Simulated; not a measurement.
# Ho2BaB2, r2SCAN: a self-consistent calculation at fixed positions

Program: an electronic-structure code (development build), plane waves with its own PAW datasets. The cell is a known structure type with other elements put in, at an estimated volume. It was generated, and needn't be a real material.

## Input

Lengths are in Å, energies in eV and positions fractional. Keys for the starting density, mixing and convergence are left out.

```yaml
crystal:
  lattice:
    - [0.0, 4.27141982, 0.0]
    - [4.27141982, 0.0, 0.0]
    - [2.1357104, 2.1357104, -6.13709757]
  atoms:
    - { symbol: Ho, position: [0.75, 0.25, 0.5], spin: 4.0 }
    - { symbol: Ho, position: [0.25, 0.75, 0.5], spin: -4.0 }
    - { symbol: Ba, position: [0.0, 0.0, 0.0] }
    - { symbol: B, position: [0.319, 0.319, 0.362] }
    - { symbol: B, position: [0.681, 0.681, 0.638] }
kpoints:
  mp_grid: { grid: [5, 5, 3], shift: [0.5, 0.5, 0.5] }
magnetization:
  spin_polarized: true
scf:
  occupations: { method: fermi_dirac, width: 0.0914 }
hamiltonian:
  pseudopotentials: { kind: paw }
  xc: r2scan
basis:
  ecutwfc: 500
```

## Result

- Free energy: -28937.9631 eV per cell, -5787.5926 eV per atom (its zero depends on the PAW datasets)
- Energy extrapolated to zero smearing: -28937.9319 eV per cell
- Valence electrons: 58
- k-points at the start of the run: 38 (the crystal's symmetry wasn't imposed)
- Spin: collinear
- Total spin moment of the cell: about 0.0 μB

Electrons near each atom are the smooth valence density's integral over a sphere (radii in Å: Ho 1.40, Ba 1.40, B 1.15). The spheres may overlap, only waves up to 11 Å⁻¹ are summed, and the values aren't ionic charges. The spin moments are the program's own, from other spheres that don't overlap.

| Atom | Electrons | Spin moment, μB |
|---|---|---|
| Ho 1 | 19.40 | 3.95 |
| Ho 2 | 19.40 | -3.95 |
| Ba 3 | 7.35 | 0.00 |
| B 4 | 2.92 | -0.02 |
| B 5 | 2.91 | 0.02 |

Long-wave Fourier components of the smooth valence density, as its integral over the cell times exp(-iG·r), in electrons:

| h k l | d, Å | Re | Im |
|---|---|---|---|
| 0 0 1 | 6.137 | -33.1 | 0.00 |
| 0 1 1 | 4.034 | 3.37 | 0.00 |
| 1 0 1 | 4.034 | 3.35 | 0.00 |
| 0 1 0 | 4.034 | 3.37 | 0.00 |
| 1 0 0 | 4.034 | 3.35 | 0.00 |
| 0 0 2 | 3.068 | 30.4 | 0.00 |
| 1 -1 0 | 3.020 | -20.5 | 0.00 |
| 1 1 1 | 3.020 | -20.5 | 0.00 |
| 0 1 2 | 2.955 | 6.04 | 0.00 |
| 1 0 2 | 2.955 | 6.04 | 0.00 |
| 0 1 -1 | 2.955 | 6.04 | 0.00 |
| 1 0 -1 | 2.955 | 6.05 | 0.00 |
| 1 1 2 | 2.710 | 26.1 | 0.00 |
| 1 -1 1 | 2.710 | 26.1 | 0.00 |

This state isn't known to be the ground state. An open f shell has many self-consistent states, and a run often ends in a higher one.
